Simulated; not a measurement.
# Np2O4, PBE +U: a self-consistent calculation at fixed positions

Program: an electronic-structure code (development build), plane waves with its own PAW datasets. The cell is a known structure type with other elements put in, at an estimated volume. It was generated, and needn't be a real material.

## Input

Lengths are in Å, energies in eV and positions fractional. Keys for the starting density, mixing and convergence are left out.

```yaml
crystal:
  lattice:
    - [2.74294992, 2.74294992, 0.0]
    - [-2.74294992, 2.74294992, 0.0]
    - [0.0, 0.0, 5.48589985]
  atoms:
    - { symbol: Np, position: [0.0, 0.0, 0.0], spin: 3.0 }
    - { symbol: Np, position: [0.5, 0.5, 0.5], spin: 3.0 }
    - { symbol: O, position: [0.5, 0.0, 0.25] }
    - { symbol: O, position: [0.0, 0.5, 0.75] }
    - { symbol: O, position: [0.5, 0.0, 0.75] }
    - { symbol: O, position: [0.0, 0.5, 0.25] }
kpoints:
  mp_grid: { grid: [5, 5, 4], shift: [0.5, 0.5, 0.5] }
magnetization:
  spin_polarized: true
scf:
  occupations: { method: fermi_dirac }
hamiltonian:
  pseudopotentials: { kind: paw }
  xc: pbe
  hubbard:
    projectors: all-electron-ortho-atomic
    sites: [{ species: Np, l: f, u_eff: 6.7 }]
basis:
  ecutwfc: 420
```

## Result

- Free energy: -31403.3057 eV per cell, -5233.8843 eV per atom (its zero depends on the PAW datasets)
- Energy extrapolated to zero smearing: -31403.3057 eV per cell
- Valence electrons: 54
- k-points at the start of the run: 50 (the crystal's symmetry wasn't imposed)
- Spin: collinear
- Total spin moment of the cell: about 6.0 μB

Electrons near each atom are the smooth valence density's integral over a sphere (radii in Å: Np 1.40, O 0.95). The spheres may overlap, only waves up to 11 Å⁻¹ are summed, and the values aren't ionic charges. The spin moments are the program's own, from other spheres that don't overlap.

| Atom | Electrons | Spin moment, μB |
|---|---|---|
| Np 1 | 11.93 | 2.71 |
| Np 2 | 11.93 | 2.71 |
| O 3 | 5.75 | -0.02 |
| O 4 | 5.75 | -0.02 |
| O 5 | 5.75 | -0.02 |
| O 6 | 5.75 | -0.02 |

Long-wave Fourier components of the smooth valence density, as the integral over the cell of the density times exp(-iG·r), in electrons:

| h k l | d, Å | Re | Im |
|---|---|---|---|
| 0 1 1 | 3.167 | 13.9 | 0.00 |
| 0 1 -1 | 3.167 | 13.9 | 0.00 |
| 1 0 1 | 3.167 | 13.9 | 0.00 |
| 1 0 -1 | 3.167 | 13.9 | 0.00 |
| 0 0 2 | 2.743 | -5.97 | 0.00 |
| 1 1 0 | 2.743 | -5.97 | 0.00 |
| 1 -1 0 | 2.743 | -5.97 | 0.00 |
| 1 1 2 | 1.940 | 16.8 | 0.00 |
| 1 1 -2 | 1.940 | 16.8 | 0.00 |
| 1 -1 2 | 1.940 | 16.8 | 0.00 |
| 1 -1 -2 | 1.940 | 16.8 | 0.00 |
| 0 2 0 | 1.940 | 16.8 | 0.00 |
| 2 0 0 | 1.940 | 16.8 | 0.00 |
| 0 1 3 | 1.654 | 2.82 | 0.00 |

This state isn't known to be the ground state. An open f shell has many self-consistent states, and a run often ends in a higher one.
